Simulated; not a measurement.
# Se8Sr4Ge2, a composed functional: a self-consistent calculation at fixed positions

Program: an electronic-structure code (development build), plane waves with its own PAW datasets. The cell is a slab in vacuum. It was generated, and needn't be a real material.

## Input

Lengths are in Å, energies in eV and positions fractional. Keys for the starting density, mixing and convergence are left out.

```yaml
crystal:
  lattice:
    - [6.361047, 0.0, 0.0]
    - [0.063881, 10.1462, 0.0]
    - [0.0, 0.0, 21.65839701]
  atoms:
    - { symbol: Se, position: [0.352836, 0.442767, 0.54447584] }
    - { symbol: Se, position: [0.104675, 0.563011, 0.39330227] }
    - { symbol: Se, position: [0.345867, 0.066259, 0.54701766] }
    - { symbol: Se, position: [0.095642, 0.935376, 0.39245748] }
    - { symbol: Sr, position: [0.441736, 0.748487, 0.60754252] }
    - { symbol: Sr, position: [0.27742, 0.250965, 0.43711147] }
    - { symbol: Se, position: [0.578957, 0.74266, 0.46253115] }
    - { symbol: Se, position: [0.764056, 0.247719, 0.42368831] }
    - { symbol: Ge, position: [0.217112, 0.75091, 0.44278892] }
    - { symbol: Ge, position: [0.486776, 0.251212, 0.59058113] }
    - { symbol: Se, position: [0.057964, 0.753918, 0.53864602] }
    - { symbol: Se, position: [0.850375, 0.246765, 0.57742761] }
    - { symbol: Sr, position: [0.820487, 0.000611, 0.50716796] }
    - { symbol: Sr, position: [0.821213, 0.498251, 0.50570322] }
kpoints:
  mp_grid: { grid: [3, 2, 1], shift: [0.0, 0.0, 0.0] }
magnetization:
  spin_polarized: false
scf:
  occupations: { method: fermi_dirac, width: 0.1311 }
  lower_state_search: "off"
hamiltonian:
  pseudopotentials: { kind: paw }
  xc: { exchange: r2scan, correlation: pbesol }
efield:
  axis: 3
  dipole_correction: true
basis:
  ecutwfc: 500
```

## Result

- Free energy: -66752.0564 eV per cell, -4768.0040 eV per atom (its zero depends on the PAW datasets)
- Energy extrapolated to zero smearing: -66751.9391 eV per cell
- Valence electrons: 196
- k-points at the start of the run: 4
- Spin: not polarised

Electrons near each atom are the smooth valence density's integral over a sphere (radii in Å: Se 1.40, Sr 1.40, Ge 1.40). The spheres may overlap, only waves up to 11 Å⁻¹ are summed, and the values aren't ionic charges.

| Atom | Electrons |
|---|---|
| Se 1 | 15.12 |
| Se 2 | 15.06 |
| Se 3 | 15.14 |
| Se 4 | 15.05 |
| Sr 5 | 7.96 |
| Sr 6 | 7.96 |
| Se 7 | 15.11 |
| Se 8 | 15.00 |
| Ge 9 | 13.26 |
| Ge 10 | 13.08 |
| Se 11 | 15.29 |
| Se 12 | 15.11 |
| Sr 13 | 8.06 |
| Sr 14 | 8.06 |

Long-wave Fourier components of the smooth valence density, as its integral over the cell times exp(-iG·r), in electrons:

| h k l | d, Å | Re | Im |
|---|---|---|---|
| 0 0 1 | 21.658 | -175 | -5.13 |
| 0 0 2 | 10.829 | 121 | 5.92 |
| 0 1 0 | 10.146 | -0.36 | -0.12 |
| 0 1 1 | 9.188 | 14.6 | -0.18 |
| 0 1 -1 | 9.188 | -13.7 | -0.93 |
| 0 1 2 | 7.404 | -24.7 | 2.21 |
| 0 1 -2 | 7.404 | 23.2 | 3.72 |
| 0 0 3 | 7.220 | -53.1 | -0.58 |
| 1 0 0 | 6.361 | 5.68 | -22.1 |
| 1 0 1 | 6.103 | -8.59 | -2.67 |
| 1 0 -1 | 6.103 | 1.79 | 39.2 |
| 0 1 3 | 5.882 | 28.1 | -6.61 |
| 0 1 -3 | 5.882 | -26.1 | -8.81 |
| 1 0 2 | 5.485 | 4.33 | 22.9 |

This state isn't known to be the ground state.
